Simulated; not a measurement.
# PdHf, ωPBEh: a self-consistent calculation at fixed positions

Program: an electronic-structure code (development build), plane waves with its own PAW datasets. The cell is a known structure type with other elements put in, at an estimated volume. It was generated, and needn't be a real material.

## Input

Lengths are in Å, energies in eV and positions fractional. Keys for the starting density, mixing and convergence are left out.

```yaml
crystal:
  lattice:
    - [3.20554, 0.0, 0.0]
    - [0.0, 3.20554, 0.0]
    - [0.0, 0.0, 3.20554]
  atoms:
    - { symbol: Pd, position: [0.5, 0.5, 0.5] }
    - { symbol: Hf, position: [0.0, 0.0, 0.0] }
kpoints:
  mp_grid: { grid: [4, 4, 4], shift: [0, 0, 0] }
magnetization:
  spin_polarized: false
scf:
  occupations: { method: fermi_dirac }
hamiltonian:
  pseudopotentials: { kind: paw }
  xc: wpbeh
basis:
  ecutwfc: 420
```

## Result

The hybrid ran on the mesh above. Its free energy and density were then corrected to a 6×6×6 mesh, by adding the change that a PBE run showed between the two meshes.

- Free energy: -22686.2258 eV per cell, -11343.1129 eV per atom (its zero depends on the PAW datasets)
- Valence electrons: 44
- k-points at the start of the run: 10
- Spin: not polarised

Electrons near each atom are the smooth valence density's integral over a sphere (radii in Å: Pd 1.40, Hf 1.40). The spheres may overlap, only waves up to 11 Å⁻¹ are summed, and the values aren't ionic charges.

| Atom | Electrons |
|---|---|
| Pd 1 | 17.72 |
| Hf 2 | 24.08 |

Long-wave Fourier components of the smooth valence density, as its integral over the cell times exp(-iG·r), in electrons:

| h k l | d, Å | Re | Im |
|---|---|---|---|
| 0 0 1 | 3.205 | 5.78 | 0.00 |
| 0 1 0 | 3.205 | 5.78 | 0.00 |
| 1 0 0 | 3.205 | 5.78 | 0.00 |
| 0 1 1 | 2.267 | 22.6 | 0.00 |
| 0 1 -1 | 2.267 | 22.6 | 0.00 |
| 1 0 1 | 2.267 | 22.6 | 0.00 |
| 1 0 -1 | 2.267 | 22.6 | 0.00 |
| 1 1 0 | 2.267 | 22.6 | 0.00 |
| 1 -1 0 | 2.267 | 22.6 | 0.00 |
| 1 1 1 | 1.851 | 4.62 | 0.00 |
| 1 1 -1 | 1.851 | 4.62 | 0.00 |
| 1 -1 1 | 1.851 | 4.62 | 0.00 |
| 1 -1 -1 | 1.851 | 4.62 | 0.00 |
| 0 0 2 | 1.603 | 13.7 | 0.00 |

This state isn't known to be the ground state.
